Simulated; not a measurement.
# Al8Si8Na8, LDA: a self-consistent calculation at fixed positions

Program: an electronic-structure code (development build), plane waves with its own PAW datasets. The cell is disordered. It was generated, and needn't be a real material.

## Input

Lengths are in Å, energies in eV and positions fractional. Keys for the starting density, mixing and convergence are left out.

```yaml
crystal:
  lattice:
    - [7.955741, -0.308926, -0.824902]
    - [-0.137071, 7.912816, -0.541303]
    - [-0.797685, 1.260809, 8.297065]
  atoms:
    - { symbol: Al, position: [0.66815, 0.395216, 0.07277] }
    - { symbol: Al, position: [0.680238, 0.830408, 0.171247] }
    - { symbol: Al, position: [0.022658, 0.377947, 0.072589] }
    - { symbol: Al, position: [0.257064, 0.289645, 0.917843] }
    - { symbol: Al, position: [0.953518, 0.105139, 0.562731] }
    - { symbol: Al, position: [0.901235, 0.599462, 0.22836] }
    - { symbol: Al, position: [0.941702, 0.796788, 0.469418] }
    - { symbol: Al, position: [0.440462, 0.028433, 0.022476] }
    - { symbol: Si, position: [0.227304, 0.926214, 0.760709] }
    - { symbol: Si, position: [0.71523, 0.413168, 0.477127] }
    - { symbol: Si, position: [0.898985, 0.271216, 0.793097] }
    - { symbol: Si, position: [0.617388, 0.124006, 0.805179] }
    - { symbol: Si, position: [0.809336, 0.112697, 0.071471] }
    - { symbol: Si, position: [0.058728, 0.028009, 0.950925] }
    - { symbol: Si, position: [0.634739, 0.438088, 0.74506] }
    - { symbol: Si, position: [0.026006, 0.411845, 0.473811] }
    - { symbol: Na, position: [0.791794, 0.8425, 0.751964] }
    - { symbol: Na, position: [0.323648, 0.751525, 0.50924] }
    - { symbol: Na, position: [0.082753, 0.586477, 0.762358] }
    - { symbol: Na, position: [0.326041, 0.237706, 0.596109] }
    - { symbol: Na, position: [0.475295, 0.677134, 0.891706] }
    - { symbol: Na, position: [0.120486, 0.056377, 0.291092] }
    - { symbol: Na, position: [0.602808, 0.087451, 0.369126] }
    - { symbol: Na, position: [0.211666, 0.721795, 0.122408] }
kpoints:
  mp_grid: { grid: [3, 3, 3], shift: [0.0, 0.0, 0.0] }
magnetization:
  spin_polarized: false
scf:
  occupations: { method: fermi_dirac }
  lower_state_search: "off"
hamiltonian:
  pseudopotentials: { kind: paw }
  xc: lda
basis:
  ecutwfc: 420
```

## Result

- Free energy: -20697.5541 eV per cell, -862.3981 eV per atom (its zero depends on the PAW datasets)
- Energy extrapolated to zero smearing: -20697.4005 eV per cell
- Valence electrons: 128
- k-points at the start of the run: 14
- Spin: not polarised

Electrons near each atom are the smooth valence density's integral over a sphere (radii in Å: Al 1.40, Si 1.40, Na 1.40). The spheres may overlap, only waves up to 11 Å⁻¹ are summed, and the values aren't ionic charges.

| Atom | Electrons |
|---|---|
| Al 1 | 1.95 |
| Al 2 | 2.04 |
| Al 3 | 2.11 |
| Al 4 | 2.02 |
| Al 5 | 2.08 |
| Al 6 | 2.20 |
| Al 7 | 1.97 |
| Al 8 | 2.11 |
| Si 9 | 3.17 |
| Si 10 | 3.05 |
| Si 11 | 3.48 |
| Si 12 | 3.34 |
| Si 13 | 3.41 |
| Si 14 | 3.33 |
| Si 15 | 3.26 |
| Si 16 | 3.22 |
| Na 17 | 8.37 |
| Na 18 | 8.28 |
| Na 19 | 8.46 |
| Na 20 | 8.43 |
| Na 21 | 8.42 |
| Na 22 | 8.41 |
| Na 23 | 8.36 |
| Na 24 | 8.33 |

Long-wave Fourier components of the smooth valence density, as the integral over the cell of the density times exp(-iG·r), in electrons:

| h k l | d, Å | Re | Im |
|---|---|---|---|
| 0 0 1 | 8.234 | -2.35 | 13.7 |
| 0 1 0 | 7.901 | 9.95 | 6.65 |
| 1 0 0 | 7.836 | 4.72 | -9.64 |
| 1 0 -1 | 6.338 | 3.90 | 5.64 |
| 0 1 1 | 5.929 | -8.91 | -2.25 |
| 1 -1 0 | 5.657 | -11.3 | 2.99 |
| 0 1 -1 | 5.497 | 1.12 | 20.9 |
| 1 1 0 | 5.475 | 6.86 | 2.82 |
| 1 0 1 | 5.187 | -0.65 | 0.58 |
| 1 -1 -1 | 5.161 | 5.81 | 0.70 |
| 1 1 -1 | 4.752 | 14.2 | 4.60 |
| 1 1 1 | 4.388 | 1.60 | -12.6 |
| 1 -1 1 | 4.285 | -3.88 | 14.7 |
| 0 0 2 | 4.117 | -7.09 | 4.51 |

This state isn't known to be the ground state.
